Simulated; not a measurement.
# Si2LuPt2, PBE with spin-orbit coupling: a self-consistent calculation at fixed positions

Program: an electronic-structure code (development build), plane waves with its own PAW datasets. The cell is strained, with displaced atoms. It was generated, and needn't be a real material.

## Input

Lengths are in Å, energies in eV and positions fractional. Keys for the starting density, mixing and convergence are left out.

```yaml
crystal:
  lattice:
    - [0.043601, 4.223287, 0.019415]
    - [4.161572, 0.043601, -0.048985]
    - [2.162028, 2.109884, -5.06367]
  atoms:
    - { symbol: Si, position: [0.367876, 0.399313, 0.242829] }
    - { symbol: Si, position: [0.603489, 0.661414, 0.723647] }
    - { symbol: Lu, position: [0.026987, 0.981182, 0.997008] }
    - { symbol: Pt, position: [0.745134, 0.246046, 0.522772] }
    - { symbol: Pt, position: [0.242702, 0.749953, 0.511177] }
kpoints:
  mp_grid: { grid: [5, 5, 4], shift: [0.5, 0.5, 0.0] }
magnetization:
  noncollinear: true
  spin_orbit: true
scf:
  occupations: { method: fermi_dirac }
hamiltonian:
  pseudopotentials: { kind: paw_fr }
  xc: pbe
basis:
  ecutwfc: 420
```

## Result

- Free energy: -41140.4212 eV per cell, -8228.0842 eV per atom (its zero depends on the PAW datasets)
- Energy extrapolated to zero smearing: -41140.3776 eV per cell
- Valence electrons: 69
- k-points at the start of the run: 51
- Spin: spinor wavefunctions, with every site's spin moment under 0.01 μB

Electrons near each atom are the smooth valence density's integral over a sphere (radii in Å: Si 1.40, Lu 1.40, Pt 1.40). The spheres may overlap, only waves up to 11 Å⁻¹ are summed, and the values aren't ionic charges.

| Atom | Electrons |
|---|---|
| Si 1 | 3.57 |
| Si 2 | 4.15 |
| Lu 3 | 22.74 |
| Pt 4 | 17.28 |
| Pt 5 | 17.28 |

Long-wave Fourier components of the smooth valence density, as its integral over the cell times exp(-iG·r), in electrons:

| h k l | d, Å | Re | Im |
|---|---|---|---|
| 0 0 1 | 5.048 | -8.55 | 3.57 |
| 1 0 0 | 3.909 | 16.6 | -3.57 |
| 1 0 1 | 3.882 | 15.8 | -3.33 |
| 0 1 1 | 3.879 | 17.3 | 2.85 |
| 0 1 0 | 3.815 | 17.1 | 2.78 |
| 1 1 1 | 2.995 | -2.45 | 0.68 |
| 1 -1 0 | 2.933 | -3.25 | -4.74 |
| 0 1 2 | 2.647 | 15.5 | 2.72 |
| 1 0 -1 | 2.644 | 17.1 | -2.90 |
| 1 0 2 | 2.619 | 18.0 | -2.00 |
| 1 1 2 | 2.587 | 33.6 | -3.23 |
| 0 1 -1 | 2.587 | 15.5 | 1.14 |
| 1 1 0 | 2.564 | 33.8 | 0.12 |
| 1 -1 -1 | 2.562 | 32.9 | -2.29 |

This state isn't known to be the ground state.
